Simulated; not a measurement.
# ScF6P, PBE: a self-consistent calculation at fixed positions

Program: an electronic-structure code (development build), plane waves with its own PAW datasets. The cell is a known structure type with other elements put in, then strained and with its atoms displaced. It was generated, and needn't be a real material.

## Input

Lengths are in Å, energies in eV and positions fractional. Keys for the starting density, mixing and convergence are left out.

```yaml
crystal:
  lattice:
    - [0.058368, 3.764906, 3.814349]
    - [3.928113, -0.060029, 3.932746]
    - [3.923226, 3.878416, -0.055143]
  atoms:
    - { symbol: Sc, position: [0.492609, 0.507028, 0.515066] }
    - { symbol: F, position: [0.831924, 0.209858, 0.213659] }
    - { symbol: F, position: [0.191466, 0.795588, 0.199296] }
    - { symbol: F, position: [0.196116, 0.780872, 0.797653] }
    - { symbol: F, position: [0.779668, 0.225057, 0.79644] }
    - { symbol: F, position: [0.238028, 0.183133, 0.784183] }
    - { symbol: F, position: [0.794554, 0.814164, 0.201145] }
    - { symbol: P, position: [0.993521, 0.00113, 0.00678] }
kpoints:
  mp_grid: { grid: [4, 4, 4], shift: [0.0, 0.0, 0.5] }
magnetization:
  spin_polarized: false
scf:
  occupations: { method: fermi_dirac }
  lower_state_search: "off"
hamiltonian:
  pseudopotentials: { kind: paw }
  xc: pbe
basis:
  ecutwfc: 420
```

## Result

- Free energy: -7741.8688 eV per cell, -967.7336 eV per atom (its zero depends on the PAW datasets)
- Energy extrapolated to zero smearing: -7741.7166 eV per cell
- Valence electrons: 58
- k-points at the start of the run: 32
- Spin: not polarised

Electrons near each atom are the smooth valence density's integral over a sphere (radii in Å: Sc 1.40, F 0.96, P 1.39). The spheres may overlap, only waves up to 11 Å⁻¹ are summed, and the values aren't ionic charges.

| Atom | Electrons |
|---|---|
| Sc 1 | 9.58 |
| F 2 | 6.84 |
| F 3 | 6.95 |
| F 4 | 6.84 |
| F 5 | 6.84 |
| F 6 | 6.82 |
| F 7 | 6.94 |
| P 8 | 11.49 |

Long-wave Fourier components of the smooth valence density, as its integral over the cell times exp(-iG·r), in electrons:

| h k l | d, Å | Re | Im |
|---|---|---|---|
| 0 1 0 | 4.553 | 5.09 | 0.23 |
| 0 0 1 | 4.546 | 4.85 | 0.82 |
| 1 1 1 | 4.460 | 3.79 | 0.61 |
| 1 0 0 | 4.371 | 5.33 | -0.67 |
| 1 1 0 | 3.898 | 23.7 | 0.64 |
| 0 1 1 | 3.896 | 23.0 | -1.06 |
| 1 0 1 | 3.849 | 23.5 | -3.57 |
| 0 1 -1 | 2.802 | 0.58 | 2.06 |
| 1 2 1 | 2.779 | -0.17 | -0.16 |
| 1 1 2 | 2.758 | -0.48 | -0.38 |
| 1 0 -1 | 2.733 | 0.14 | 3.56 |
| 1 -1 0 | 2.718 | -0.09 | -0.96 |
| 2 1 1 | 2.679 | -0.65 | -1.70 |
| 1 2 0 | 2.385 | -10.6 | 0.90 |

This state isn't known to be the ground state.
